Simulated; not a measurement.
# Cs2Tm2Cd2Te6, r2SCAN: a self-consistent calculation at fixed positions

Program: an electronic-structure code (development build), plane waves with its own PAW datasets. The cell is strained, with displaced atoms. It was generated, and needn't be a real material.

## Input

Lengths are in Å, energies in eV and positions fractional. Keys for the starting density, mixing and convergence are left out.

```yaml
crystal:
  lattice:
    - [4.340718, 0.049773, -0.113732]
    - [2.076419, -8.023311, -0.076269]
    - [0.298454, -0.026977, -11.359418]
  atoms:
    - { symbol: Cs, position: [0.244554, 0.498021, 0.251068] }
    - { symbol: Cs, position: [0.753207, 0.504928, 0.743111] }
    - { symbol: Tm, position: [0.013705, 0.004587, 0.509165] }
    - { symbol: Tm, position: [0.991974, 0.997609, 0.003877] }
    - { symbol: Cd, position: [0.441545, 0.082331, 0.753614] }
    - { symbol: Cd, position: [0.529825, 0.922783, 0.254529] }
    - { symbol: Te, position: [0.361786, 0.24866, 0.538892] }
    - { symbol: Te, position: [0.615753, 0.752976, 0.04572] }
    - { symbol: Te, position: [0.607882, 0.750999, 0.451069] }
    - { symbol: Te, position: [0.377722, 0.254245, 0.95505] }
    - { symbol: Te, position: [0.052104, 0.869048, 0.747333] }
    - { symbol: Te, position: [0.916782, 0.138267, 0.253136] }
kpoints:
  mp_grid: { grid: [4, 3, 2], shift: [0.0, 0.0, 0.5] }
magnetization:
  spin_polarized: false
scf:
  occupations: { method: fermi_dirac, width: 0.1196 }
  lower_state_search: standard
hamiltonian:
  pseudopotentials: { kind: paw }
  xc: r2scan
basis:
  ecutwfc: 500
```

## Result

- Free energy: -95734.7158 eV per cell, -7977.8930 eV per atom (its zero depends on the PAW datasets)
- Energy extrapolated to zero smearing: -95734.2891 eV per cell
- Valence electrons: 200
- k-points at the start of the run: 12
- Spin: not polarised

Electrons near each atom are the smooth valence density's integral over a sphere (radii in Å: Cs 1.40, Tm 1.40, Cd 1.40, Te 1.40). The spheres may overlap, only waves up to 11 Å⁻¹ are summed, and the values aren't ionic charges.

| Atom | Electrons |
|---|---|
| Cs 1 | 6.71 |
| Cs 2 | 6.70 |
| Tm 3 | 20.89 |
| Tm 4 | 20.85 |
| Cd 5 | 18.87 |
| Cd 6 | 18.89 |
| Te 7 | 14.25 |
| Te 8 | 14.24 |
| Te 9 | 14.26 |
| Te 10 | 14.23 |
| Te 11 | 14.29 |
| Te 12 | 14.27 |

Long-wave Fourier components of the smooth valence density, as the integral over the cell of the density times exp(-iG·r), in electrons:

| h k l | d, Å | Re | Im |
|---|---|---|---|
| 0 0 1 | 11.348 | -1.11 | -0.28 |
| 0 1 0 | 8.046 | 80.2 | -1.13 |
| 0 1 1 | 6.582 | 11.3 | 1.45 |
| 0 1 -1 | 6.546 | -12.1 | -0.01 |
| 0 0 2 | 5.674 | 11.3 | -0.54 |
| 0 1 2 | 4.649 | 4.04 | -1.91 |
| 0 1 -2 | 4.625 | 2.04 | 1.13 |
| 1 0 0 | 4.211 | -6.68 | -3.30 |
| 1 1 0 | 4.162 | -6.20 | -3.18 |
| 0 2 0 | 4.023 | 12.9 | -0.08 |
| 1 0 1 | 4.013 | 17.1 | 6.68 |
| 1 1 1 | 3.974 | -16.0 | 4.46 |
| 1 0 -1 | 3.885 | -18.3 | 0.08 |
| 1 1 -1 | 3.843 | 16.6 | 5.45 |

This state isn't known to be the ground state. Spin polarisation was switched off, and a magnetic state may lie much lower.
